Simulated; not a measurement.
# CrO2Cu, a composed functional: a self-consistent calculation at fixed positions

Program: an electronic-structure code (development build), plane waves with its own PAW datasets. The cell is a known structure type with other elements put in, at an estimated volume. It was generated, and needn't be a real material.

## Input

Lengths are in Å, energies in eV and positions fractional. Keys for the starting density, mixing and convergence are left out.

```yaml
crystal:
  lattice:
    - [1.507167, 2.610486, 0.0]
    - [-1.507167, 2.610486, 0.0]
    - [-1.507167, 0.870159, 5.683974]
  atoms:
    - { symbol: Cr, position: [0.5, 0.0, 0.5], spin: 3.0 }
    - { symbol: O, position: [0.104, 0.792, 0.312] }
    - { symbol: O, position: [0.896, 0.208, 0.688] }
    - { symbol: Cu, position: [0.0, 0.0, 0.0], spin: 1.0 }
kpoints:
  mp_grid: { grid: [4, 4, 2], shift: [0, 0, 0] }
magnetization:
  spin_polarized: true
scf:
  occupations: { method: fermi_dirac }
hamiltonian:
  pseudopotentials: { kind: paw }
  xc:
    exchange: pbe
    correlation: pbe
    exx: { coeff: 0.349, omega: 0.167 }
basis:
  ecutwfc: 420
```

## Result

The hybrid ran on the mesh above. Its free energy and density were then corrected to a 7×7×3 mesh, by adding the change that a PBE run showed between the two meshes.

- Free energy: -11136.5243 eV per cell, -2784.1311 eV per atom (its zero depends on the PAW datasets)
- Valence electrons: 45
- k-points at the start of the run: 14
- Spin: collinear
- Total spin moment of the cell: about 3.0 μB

Electrons near each atom are the smooth valence density's integral over a sphere (radii in Å: Cr 1.40, O 0.95, Cu 1.40). The spheres may overlap, only waves up to 11 Å⁻¹ are summed, and the values aren't ionic charges. The spin moments are the program's own, from other spheres that don't overlap.

| Atom | Electrons | Spin moment, μB |
|---|---|---|
| Cr 1 | 13.66 | 2.57 |
| O 2 | 5.82 | -0.01 |
| O 3 | 5.82 | -0.01 |
| Cu 4 | 19.33 | 0.00 |

Long-wave Fourier components of the smooth valence density, as its integral over the cell times exp(-iG·r), in electrons:

| h k l | d, Å | Re | Im |
|---|---|---|---|
| 0 0 1 | 5.684 | 1.10 | 0.00 |
| 0 0 2 | 2.842 | 17.0 | 0.00 |
| 0 1 1 | 2.580 | 11.6 | 0.00 |
| 1 0 0 | 2.580 | 11.6 | 0.00 |
| 1 1 0 | 2.580 | 11.6 | 0.00 |
| 1 0 -1 | 2.496 | 23.4 | 0.00 |
| 1 1 1 | 2.496 | 23.4 | 0.00 |
| 0 1 0 | 2.496 | 23.4 | 0.00 |
| 0 1 2 | 2.226 | 13.7 | 0.00 |
| 1 0 1 | 2.226 | 13.7 | 0.00 |
| 1 1 -1 | 2.226 | 13.7 | 0.00 |
| 1 1 2 | 2.073 | -1.37 | 0.00 |
| 1 0 -2 | 2.073 | -1.37 | 0.00 |
| 0 1 -1 | 2.073 | -1.37 | 0.00 |

This state isn't known to be the ground state.
